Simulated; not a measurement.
# Sr2S2O6, HSE06: a self-consistent calculation at fixed positions

Program: an electronic-structure code (development build), plane waves with its own PAW datasets. The cell is a known structure type with other elements put in, at an estimated volume. It was generated, and needn't be a real material.

## Input

Lengths are in Å, energies in eV and positions fractional. Keys for the starting density, mixing and convergence are left out.

```yaml
crystal:
  lattice:
    - [6.422347, 0.0, 0.0]
    - [0.0, 5.351696, 0.0]
    - [-1.303628, 0.0, 4.155044]
  atoms:
    - { symbol: Sr, position: [0.7016, 0.25, 0.3473] }
    - { symbol: Sr, position: [0.2984, 0.75, 0.6527] }
    - { symbol: S, position: [0.1566, 0.25, 0.0639] }
    - { symbol: S, position: [0.8434, 0.75, 0.9361] }
    - { symbol: O, position: [0.1081, 0.25, 0.6735] }
    - { symbol: O, position: [0.8919, 0.75, 0.3265] }
    - { symbol: O, position: [0.3287, 0.4855, 0.1743] }
    - { symbol: O, position: [0.6713, 0.9855, 0.8257] }
    - { symbol: O, position: [0.6713, 0.5145, 0.8257] }
    - { symbol: O, position: [0.3287, 0.0145, 0.1743] }
kpoints:
  mp_grid: { grid: [2, 2, 3], shift: [0, 0, 0] }
magnetization:
  spin_polarized: false
scf:
  occupations: { method: gaussian, width: 0.0172 }
hamiltonian:
  pseudopotentials: { kind: paw }
  xc: hse06
basis:
  ecutwfc: 420
```

## Result

The hybrid ran on the mesh above. Its free energy and density were then corrected to a 3×4×4 mesh, by adding the change that a PBE run showed between the two meshes.

- Free energy: -12307.4529 eV per cell, -1230.7453 eV per atom (its zero depends on the PAW datasets)
- Valence electrons: 68
- k-points at the start of the run: 8
- Spin: not polarised

Electrons near each atom are the smooth valence density's integral over a sphere (radii in Å: Sr 1.40, S 1.32, O 0.95). The spheres may overlap, only waves up to 11 Å⁻¹ are summed, and the values aren't ionic charges.

| Atom | Electrons |
|---|---|
| Sr 1 | 8.02 |
| Sr 2 | 8.02 |
| S 3 | 6.87 |
| S 4 | 6.87 |
| O 5 | 5.78 |
| O 6 | 5.78 |
| O 7 | 5.79 |
| O 8 | 5.79 |
| O 9 | 5.79 |
| O 10 | 5.79 |

Long-wave Fourier components of the smooth valence density, as its integral over the cell times exp(-iG·r), in electrons:

| h k l | d, Å | Re | Im |
|---|---|---|---|
| 1 0 0 | 6.128 | -1.47 | 0.00 |
| 0 0 1 | 4.155 | 3.98 | 0.00 |
| 1 0 -1 | 4.048 | 0.47 | 0.00 |
| 1 1 0 | 4.031 | -1.97 | 0.00 |
| 1 -1 0 | 4.031 | 1.97 | 0.00 |
| 0 1 1 | 3.282 | -3.72 | 0.00 |
| 0 1 -1 | 3.282 | 3.72 | 0.00 |
| 1 1 -1 | 3.228 | -15.9 | 0.00 |
| 1 -1 -1 | 3.228 | 15.9 | 0.00 |
| 2 0 0 | 3.064 | -17.6 | 0.00 |
| 1 0 1 | 3.042 | -6.51 | 0.00 |
| 2 0 -1 | 2.918 | -17.3 | 0.00 |
| 0 2 0 | 2.676 | -3.72 | 0.00 |
| 2 1 0 | 2.659 | -14.7 | 0.00 |

This state isn't known to be the ground state.
